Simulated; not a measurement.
# Re2Se, a composed functional: a self-consistent calculation at fixed positions

Program: an electronic-structure code (development build), plane waves with its own PAW datasets. The cell is a known structure type with other elements put in, then strained and with its atoms displaced. It was generated, and needn't be a real material.

## Input

Lengths are in Å, energies in eV and positions fractional. Keys for the starting density, mixing and convergence are left out.

```yaml
crystal:
  lattice:
    - [0.015815, 3.407718, 3.376599]
    - [3.374947, 0.000859, 3.391555]
    - [3.402151, 3.449877, -0.026344]
  atoms:
    - { symbol: Re, position: [0.311348, 0.215914, 0.194337] }
    - { symbol: Re, position: [0.848559, 0.679206, 0.691848] }
    - { symbol: Se, position: [0.961706, 0.04673, 0.023765] }
kpoints:
  mp_grid: { grid: [5, 5, 5], shift: [0.5, 0.0, 0.0] }
magnetization:
  spin_polarized: false
scf:
  occupations: { method: fermi_dirac }
  lower_state_search: "off"
hamiltonian:
  pseudopotentials: { kind: paw }
  xc: { exchange: r2scan, correlation: pbe }
basis:
  ecutwfc: 500
```

## Result

- Free energy: -27226.1727 eV per cell, -9075.3909 eV per atom (its zero depends on the PAW datasets)
- Energy extrapolated to zero smearing: -27226.0523 eV per cell
- Valence electrons: 46
- k-points at the start of the run: 63
- Spin: not polarised

Electrons near each atom are the smooth valence density's integral over a sphere (radii in Å: Re 1.40, Se 1.40). The spheres may overlap, only waves up to 11 Å⁻¹ are summed, and the values aren't ionic charges.

| Atom | Electrons |
|---|---|
| Re 1 | 13.07 |
| Re 2 | 13.09 |
| Se 3 | 15.10 |

Long-wave Fourier components of the smooth valence density, as its integral over the cell times exp(-iG·r), in electrons:

| h k l | d, Å | Re | Im |
|---|---|---|---|
| 0 0 1 | 3.965 | 12.2 | -1.90 |
| 1 1 1 | 3.924 | 12.3 | -2.46 |
| 0 1 0 | 3.923 | 9.57 | -4.36 |
| 1 0 0 | 3.900 | 14.1 | 1.77 |
| 1 0 1 | 3.428 | -6.50 | 3.76 |
| 1 1 0 | 3.397 | -6.41 | 2.54 |
| 0 1 1 | 3.380 | -3.46 | -16.5 |
| 0 1 -1 | 2.428 | 21.6 | -1.65 |
| 1 1 2 | 2.422 | 19.4 | 3.29 |
| 1 0 -1 | 2.400 | 16.4 | -5.83 |
| 2 1 1 | 2.398 | 20.8 | -3.47 |
| 1 2 1 | 2.392 | 18.6 | 1.68 |
| 1 -1 0 | 2.392 | 15.8 | -4.22 |
| 1 0 2 | 2.078 | 7.07 | -0.60 |

This state isn't known to be the ground state.
